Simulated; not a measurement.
# CoMn2O3, r2SCAN: a self-consistent calculation at fixed positions

Program: an electronic-structure code (development build), plane waves with its own PAW datasets. The cell is a known structure type with other elements put in, at an estimated volume. It was generated, and needn't be a real material.

## Input

Lengths are in Å, energies in eV and positions fractional. Keys for the starting density, mixing and convergence are left out.

```yaml
crystal:
  lattice:
    - [0.0, 0.0, 3.174851]
    - [0.0, -3.919403, 0.0]
    - [4.901265, 1.959702, -1.587425]
  atoms:
    - { symbol: Co, position: [0.5, 0.0, 0.0] }
    - { symbol: Mn, position: [0.1883, 0.6883, 0.3766] }
    - { symbol: Mn, position: [0.8117, 0.3117, 0.6234] }
    - { symbol: O, position: [0.203, 0.203, 0.406] }
    - { symbol: O, position: [0.797, 0.797, 0.594] }
    - { symbol: O, position: [0.0, 0.5, 0.0] }
kpoints:
  mp_grid: { grid: [6, 5, 4], shift: [0.5, 0.5, 0.5] }
magnetization:
  spin_polarized: false
scf:
  occupations: { method: fermi_dirac }
  lower_state_search: "off"
hamiltonian:
  pseudopotentials: { kind: paw }
  xc: r2scan
basis:
  ecutwfc: 500
```

## Result

- Free energy: -14638.9321 eV per cell, -2439.8220 eV per atom (its zero depends on the PAW datasets)
- Energy extrapolated to zero smearing: -14638.7323 eV per cell
- Valence electrons: 65
- k-points at the start of the run: 60
- Spin: not polarised

Electrons near each atom are the smooth valence density's integral over a sphere (radii in Å: Co 1.39, Mn 1.40, O 0.95). The spheres may overlap, only waves up to 11 Å⁻¹ are summed, and the values aren't ionic charges.

| Atom | Electrons |
|---|---|
| Co 1 | 16.00 |
| Mn 2 | 15.65 |
| Mn 3 | 15.65 |
| O 4 | 5.81 |
| O 5 | 5.81 |
| O 6 | 5.68 |

Long-wave Fourier components of the smooth valence density, as its integral over the cell times exp(-iG·r), in electrons:

| h k l | d, Å | Re | Im |
|---|---|---|---|
| 0 0 1 | 4.901 | -6.82 | 0.00 |
| 0 1 0 | 3.639 | 2.98 | 0.00 |
| 0 1 -1 | 3.639 | 2.98 | 0.00 |
| 1 0 0 | 3.020 | 2.29 | 0.00 |
| 1 0 -1 | 3.020 | 2.29 | 0.00 |
| 0 1 1 | 2.510 | 18.4 | 0.00 |
| 0 1 -2 | 2.510 | 18.4 | 0.00 |
| 1 1 -1 | 2.467 | -25.6 | 0.00 |
| 1 -1 0 | 2.467 | -25.6 | 0.00 |
| 0 0 2 | 2.451 | 18.3 | 0.00 |
| 1 0 1 | 2.277 | -28.4 | 0.00 |
| 1 0 -2 | 2.277 | -28.4 | 0.00 |
| 1 1 0 | 2.204 | -7.72 | 0.00 |
| 1 -1 -1 | 2.204 | -7.72 | 0.00 |

This state isn't known to be the ground state.
